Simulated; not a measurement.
# NbF3Li, RPBE with spin-orbit coupling: a self-consistent calculation at fixed positions

Program: an electronic-structure code (development build), plane waves with its own PAW datasets. The cell is a known structure type with other elements put in, at an estimated volume. It was generated, and needn't be a real material.

## Input

Lengths are in Å, energies in eV and positions fractional. Keys for the starting density, mixing and convergence are left out.

```yaml
crystal:
  lattice:
    - [3.770626, 0.0, 0.0]
    - [0.0, 3.770626, 0.0]
    - [0.0, 0.0, 3.770626]
  atoms:
    - { symbol: Nb, position: [0.5, 0.5, 0.5], spin: 1, spin_axis: [1.0, 0.0, 0.0] }
    - { symbol: F, position: [0.5, 0.5, 0.0] }
    - { symbol: F, position: [0.0, 0.5, 0.5] }
    - { symbol: F, position: [0.5, 0.0, 0.5] }
    - { symbol: Li, position: [0.0, 0.0, 0.0] }
kpoints:
  mp_grid: { grid: [5, 5, 5], shift: [0.0, 0.0, 0.0] }
magnetization:
  noncollinear: true
  spin_orbit: true
scf:
  occupations: { method: fermi_dirac }
hamiltonian:
  pseudopotentials: { kind: paw_fr }
  xc: rpbe
basis:
  ecutwfc: 420
```

## Result

- Free energy: -7193.8905 eV per cell, -1438.7781 eV per atom (its zero depends on the PAW datasets)
- Energy extrapolated to zero smearing: -7193.8415 eV per cell
- Valence electrons: 37
- k-points at the start of the run: 18
- Spin: spinor wavefunctions, with every site's spin moment under 0.01 μB

Electrons near each atom are the smooth valence density's integral over a sphere (radii in Å: Nb 1.40, F 0.96, Li 1.40). The spheres may overlap, only waves up to 11 Å⁻¹ are summed, and the values aren't ionic charges.

| Atom | Electrons |
|---|---|
| Nb 1 | 13.23 |
| F 2 | 6.92 |
| F 3 | 6.92 |
| F 4 | 6.92 |
| Li 5 | 2.45 |

Long-wave Fourier components of the smooth valence density, as its integral over the cell times exp(-iG·r), in electrons:

| h k l | d, Å | Re | Im |
|---|---|---|---|
| 0 0 1 | 3.771 | -12.4 | 0.00 |
| 0 1 0 | 3.771 | -12.4 | 0.00 |
| 1 0 0 | 3.771 | -12.4 | 0.00 |
| 0 1 1 | 2.666 | 2.67 | 0.00 |
| 0 1 -1 | 2.666 | 2.67 | 0.00 |
| 1 0 1 | 2.666 | 2.66 | 0.00 |
| 1 0 -1 | 2.666 | 2.66 | 0.00 |
| 1 1 0 | 2.666 | 2.66 | 0.00 |
| 1 -1 0 | 2.666 | 2.66 | 0.00 |
| 1 1 1 | 2.177 | 10.1 | 0.00 |
| 1 1 -1 | 2.177 | 10.1 | 0.00 |
| 1 -1 1 | 2.177 | 10.1 | 0.00 |
| 1 -1 -1 | 2.177 | 10.1 | 0.00 |
| 0 0 2 | 1.885 | 16.0 | 0.00 |

This state isn't known to be the ground state.
